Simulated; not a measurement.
# Pt4Y2, r2SCAN: a self-consistent calculation at fixed positions

Program: an electronic-structure code (development build), plane waves with its own PAW datasets. The cell is strained, with displaced atoms. It was generated, and needn't be a real material.

## Input

Lengths are in Å, energies in eV and positions fractional. Keys for the starting density, mixing and convergence are left out.

```yaml
crystal:
  lattice:
    - [-0.035609, 3.919597, 3.947116]
    - [3.803125, 0.015642, 3.895866]
    - [3.792032, 3.857254, 0.026735]
  atoms:
    - { symbol: Pt, position: [0.593326, 0.668582, 0.628001] }
    - { symbol: Pt, position: [0.111703, 0.646419, 0.603011] }
    - { symbol: Pt, position: [0.62291, 0.608291, 0.143255] }
    - { symbol: Pt, position: [0.6494, 0.081561, 0.650621] }
    - { symbol: "Y", position: [0.994919, 0.983558, 0.00322] }
    - { symbol: "Y", position: [0.247799, 0.227565, 0.276354] }
kpoints:
  mp_grid: { grid: [4, 4, 4], shift: [0.0, 0.5, 0.5] }
magnetization:
  spin_polarized: false
scf:
  occupations: { method: fermi_dirac }
  lower_state_search: "off"
hamiltonian:
  pseudopotentials: { kind: paw }
  xc: r2scan
basis:
  ecutwfc: 500
```

## Result

- Free energy: -57872.7312 eV per cell, -9645.4552 eV per atom (its zero depends on the PAW datasets)
- Energy extrapolated to zero smearing: -57872.6715 eV per cell
- Valence electrons: 94
- k-points at the start of the run: 32
- Spin: not polarised

Electrons near each atom are the smooth valence density's integral over a sphere (radii in Å: Pt 1.40, Y 1.40). The spheres may overlap, only waves up to 11 Å⁻¹ are summed, and the values aren't ionic charges.

| Atom | Electrons |
|---|---|
| Pt 1 | 17.16 |
| Pt 2 | 17.15 |
| Pt 3 | 17.10 |
| Pt 4 | 17.22 |
| Y 5 | 8.84 |
| Y 6 | 8.83 |

Long-wave Fourier components of the smooth valence density, as its integral over the cell times exp(-iG·r), in electrons:

| h k l | d, Å | Re | Im |
|---|---|---|---|
| 1 0 0 | 4.523 | -12.1 | 12.9 |
| 1 1 1 | 4.467 | -11.2 | -13.2 |
| 0 1 0 | 4.445 | -5.77 | 19.1 |
| 0 0 1 | 4.427 | -14.4 | 11.7 |
| 1 1 0 | 3.908 | -0.28 | -0.12 |
| 1 0 1 | 3.880 | -3.19 | 1.59 |
| 0 1 1 | 3.815 | -5.08 | 1.20 |
| 2 1 1 | 2.781 | 9.32 | -3.92 |
| 1 0 -1 | 2.738 | 8.94 | 2.62 |
| 1 -1 0 | 2.737 | 9.08 | 4.62 |
| 0 1 -1 | 2.726 | 9.29 | -9.51 |
| 1 2 1 | 2.721 | 9.82 | 3.57 |
| 1 1 2 | 2.704 | 8.58 | 2.02 |
| 2 1 0 | 2.369 | 12.9 | 18.0 |

This state isn't known to be the ground state.
